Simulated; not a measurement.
# O8F2Re2, PBEsol: a self-consistent calculation at fixed positions

Program: an electronic-structure code (development build), plane waves with its own PAW datasets. The cell is a known structure type with other elements put in, at an estimated volume. It was generated, and needn't be a real material.

## Input

Lengths are in Å, energies in eV and positions fractional. Keys for the starting density, mixing and convergence are left out.

```yaml
crystal:
  lattice:
    - [4.630088, 2.821697, 0.0]
    - [4.630088, -2.821697, 0.0]
    - [0.15865, 0.0, -4.565869]
  atoms:
    - { symbol: O, position: [0.1249, 0.1249, 0.218] }
    - { symbol: O, position: [0.8751, 0.8751, 0.782] }
    - { symbol: F, position: [0.253, 0.253, 0.495] }
    - { symbol: F, position: [0.747, 0.747, 0.505] }
    - { symbol: O, position: [0.3786, 0.918, 0.7067] }
    - { symbol: O, position: [0.082, 0.6214, 0.2933] }
    - { symbol: O, position: [0.6214, 0.082, 0.2933] }
    - { symbol: O, position: [0.918, 0.3786, 0.7067] }
    - { symbol: O, position: [0.4104, 0.4104, 0.755] }
    - { symbol: O, position: [0.5896, 0.5896, 0.245] }
    - { symbol: Re, position: [0.7737, 0.2263, 0.0] }
    - { symbol: Re, position: [0.2263, 0.7737, 0.0] }
kpoints:
  mp_grid: { grid: [4, 4, 4], shift: [0.0, 0.0, 0.5] }
magnetization:
  spin_polarized: false
scf:
  occupations: { method: fermi_dirac, width: 0.0118 }
  lower_state_search: "off"
hamiltonian:
  pseudopotentials: { kind: paw }
  xc: pbesol
basis:
  ecutwfc: 420
```

## Result

- Free energy: -27536.4283 eV per cell, -2294.7024 eV per atom (its zero depends on the PAW datasets)
- Energy extrapolated to zero smearing: -27536.4263 eV per cell
- Valence electrons: 92
- k-points at the start of the run: 20
- Spin: not polarised

Electrons near each atom are the smooth valence density's integral over a sphere (radii in Å: O 0.95, F 0.96, Re 1.40). The spheres may overlap, only waves up to 11 Å⁻¹ are summed, and the values aren't ionic charges.

| Atom | Electrons |
|---|---|
| O 1 | 5.59 |
| O 2 | 5.59 |
| F 3 | 6.47 |
| F 4 | 6.47 |
| O 5 | 5.49 |
| O 6 | 5.49 |
| O 7 | 5.49 |
| O 8 | 5.49 |
| O 9 | 5.50 |
| O 10 | 5.50 |
| Re 11 | 14.32 |
| Re 12 | 14.32 |

Long-wave Fourier components of the smooth valence density, as its integral over the cell times exp(-iG·r), in electrons:

| h k l | d, Å | Re | Im |
|---|---|---|---|
| 0 1 0 | 4.818 | 3.21 | 0.00 |
| 1 0 0 | 4.818 | 3.21 | 0.00 |
| 1 1 0 | 4.627 | 8.44 | 0.00 |
| 0 0 1 | 4.566 | 6.62 | 0.00 |
| 0 1 1 | 3.345 | 3.60 | 0.00 |
| 1 0 1 | 3.345 | 3.60 | 0.00 |
| 1 1 1 | 3.308 | 29.5 | 0.00 |
| 0 1 -1 | 3.285 | 3.63 | 0.00 |
| 1 0 -1 | 3.285 | 3.63 | 0.00 |
| 1 1 -1 | 3.195 | 29.4 | 0.00 |
| 1 -1 0 | 2.822 | -3.55 | 0.00 |
| 1 2 0 | 2.707 | -3.82 | 0.00 |
| 2 1 0 | 2.707 | -3.82 | 0.00 |
| 0 2 0 | 2.409 | -13.5 | 0.00 |

This state isn't known to be the ground state.
